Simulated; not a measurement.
# Ag3Ca3As3, PBE: a self-consistent calculation at fixed positions

Program: an electronic-structure code (development build), plane waves with its own PAW datasets. The cell is disordered. It was generated, and needn't be a real material.

## Input

Lengths are in Å, energies in eV and positions fractional. Keys for the starting density, mixing and convergence are left out.

```yaml
crystal:
  lattice:
    - [6.353528, -0.877474, -0.544179]
    - [-0.863797, 5.806635, -0.405575]
    - [-0.546716, -0.66922, 5.769401]
  atoms:
    - { symbol: Ag, position: [0.655656, 0.564184, 0.355524] }
    - { symbol: Ag, position: [0.769089, 0.637113, 0.853866] }
    - { symbol: Ag, position: [0.41001, 0.119395, 0.483538] }
    - { symbol: Ca, position: [0.295169, 0.214461, 0.962759] }
    - { symbol: Ca, position: [0.109221, 0.610742, 0.261049] }
    - { symbol: Ca, position: [0.778849, 0.144839, 0.880885] }
    - { symbol: As, position: [0.00134, 0.130084, 0.340255] }
    - { symbol: As, position: [0.487241, 0.85791, 0.109188] }
    - { symbol: As, position: [0.171553, 0.646601, 0.761348] }
kpoints:
  mp_grid: { grid: [3, 3, 3], shift: [0.5, 0.5, 0.0] }
magnetization:
  spin_polarized: false
scf:
  occupations: { method: fermi_dirac }
  lower_state_search: "off"
hamiltonian:
  pseudopotentials: { kind: paw }
  xc: pbe
basis:
  ecutwfc: 420
```

## Result

- Free energy: -42792.6719 eV per cell, -4754.7413 eV per atom (its zero depends on the PAW datasets)
- Energy extrapolated to zero smearing: -42792.5961 eV per cell
- Valence electrons: 132
- k-points at the start of the run: 14
- Spin: not polarised

Electrons near each atom are the smooth valence density's integral over a sphere (radii in Å: Ag 1.40, Ca 1.40, As 1.40). The spheres may overlap, only waves up to 11 Å⁻¹ are summed, and the values aren't ionic charges.

| Atom | Electrons |
|---|---|
| Ag 1 | 18.00 |
| Ag 2 | 18.05 |
| Ag 3 | 18.10 |
| Ca 4 | 8.52 |
| Ca 5 | 8.61 |
| Ca 6 | 8.57 |
| As 7 | 13.97 |
| As 8 | 14.15 |
| As 9 | 14.01 |

Long-wave Fourier components of the smooth valence density, as the integral over the cell of the density times exp(-iG·r), in electrons:

| h k l | d, Å | Re | Im |
|---|---|---|---|
| 1 0 0 | 6.043 | -9.79 | 3.81 |
| 0 0 1 | 5.613 | 0.46 | -8.75 |
| 0 1 0 | 5.518 | -4.19 | 9.86 |
| 1 -1 0 | 4.897 | 1.72 | -13.9 |
| 1 0 -1 | 4.648 | 3.28 | -0.49 |
| 0 1 -1 | 4.463 | 4.27 | 23.9 |
| 1 -1 1 | 3.730 | 2.48 | 5.38 |
| 1 0 1 | 3.728 | 1.85 | 13.7 |
| 1 -1 -1 | 3.651 | -14.8 | 24.0 |
| 1 1 0 | 3.563 | -18.8 | -16.7 |
| 0 1 1 | 3.559 | -8.81 | 6.42 |
| 1 1 -1 | 3.465 | 17.4 | 5.48 |
| 2 -1 0 | 3.081 | 4.28 | 39.4 |
| 2 0 0 | 3.022 | -6.04 | -4.83 |

This state isn't known to be the ground state.
